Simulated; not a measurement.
# O6Si2Lu2, BLYP: a self-consistent calculation at fixed positions

Program: an electronic-structure code (development build), plane waves with its own PAW datasets. The cell is a known structure type with other elements put in, at an estimated volume. It was generated, and needn't be a real material.

## Input

Lengths are in Å, energies in eV and positions fractional. Keys for the starting density, mixing and convergence are left out.

```yaml
crystal:
  lattice:
    - [5.214012, 0.0, 0.0]
    - [-2.607006, 4.515468, 0.0]
    - [-2.607006, 1.505156, 5.586647]
  atoms:
    - { symbol: O, position: [0.96038, 0.75, 0.75] }
    - { symbol: O, position: [0.25, 0.46038, 0.75] }
    - { symbol: O, position: [0.53962, 0.03962, 0.75] }
    - { symbol: O, position: [0.03962, 0.25, 0.25] }
    - { symbol: O, position: [0.75, 0.53962, 0.25] }
    - { symbol: O, position: [0.46038, 0.96038, 0.25] }
    - { symbol: Si, position: [0.25, 0.75, 0.75] }
    - { symbol: Si, position: [0.75, 0.25, 0.25] }
    - { symbol: Lu, position: [0.0, 0.0, 0.0] }
    - { symbol: Lu, position: [0.5, 0.5, 0.5] }
kpoints:
  mp_grid: { grid: [4, 4, 3], shift: [0.5, 0.5, 0.0] }
magnetization:
  spin_polarized: false
scf:
  occupations: { method: methfessel_paxton, width: 0.0498 }
  lower_state_search: "off"
hamiltonian:
  pseudopotentials: { kind: paw }
  xc: blyp
basis:
  ecutwfc: 420
```

## Result

- Free energy: -34215.7731 eV per cell, -3421.5773 eV per atom (its zero depends on the PAW datasets)
- Energy extrapolated to zero smearing: -34215.7724 eV per cell
- Valence electrons: 94
- k-points at the start of the run: 16
- Spin: not polarised

Electrons near each atom are the smooth valence density's integral over a sphere (radii in Å: O 0.95, Si 1.40, Lu 1.40). The spheres may overlap, only waves up to 11 Å⁻¹ are summed, and the values aren't ionic charges.

| Atom | Electrons |
|---|---|
| O 1 | 5.93 |
| O 2 | 5.93 |
| O 3 | 5.93 |
| O 4 | 5.93 |
| O 5 | 5.93 |
| O 6 | 5.93 |
| Si 7 | 7.96 |
| Si 8 | 7.96 |
| Lu 9 | 22.83 |
| Lu 10 | 22.83 |

Long-wave Fourier components of the smooth valence density, as its integral over the cell times exp(-iG·r), in electrons:

| h k l | d, Å | Re | Im |
|---|---|---|---|
| 1 0 -1 | 3.975 | 30.4 | 0.00 |
| 1 -1 0 | 3.975 | 30.4 | 0.00 |
| 0 1 1 | 3.975 | 30.4 | 0.00 |
| 0 1 -1 | 3.071 | 41.5 | 0.00 |
| 1 0 1 | 3.071 | 41.5 | 0.00 |
| 1 -1 -2 | 3.071 | 41.5 | 0.00 |
| 0 0 2 | 2.793 | 5.42 | 0.00 |
| 1 1 0 | 2.607 | 21.4 | 0.00 |
| 1 -2 -1 | 2.607 | 21.4 | 0.00 |
| 2 -1 -1 | 2.607 | 21.4 | 0.00 |
| 1 1 1 | 2.362 | -18.2 | 0.00 |
| 1 1 -1 | 2.362 | 18.2 | 0.00 |
| 1 -2 0 | 2.362 | -18.2 | 0.00 |
| 1 -2 -2 | 2.362 | 18.2 | 0.00 |

This state isn't known to be the ground state.
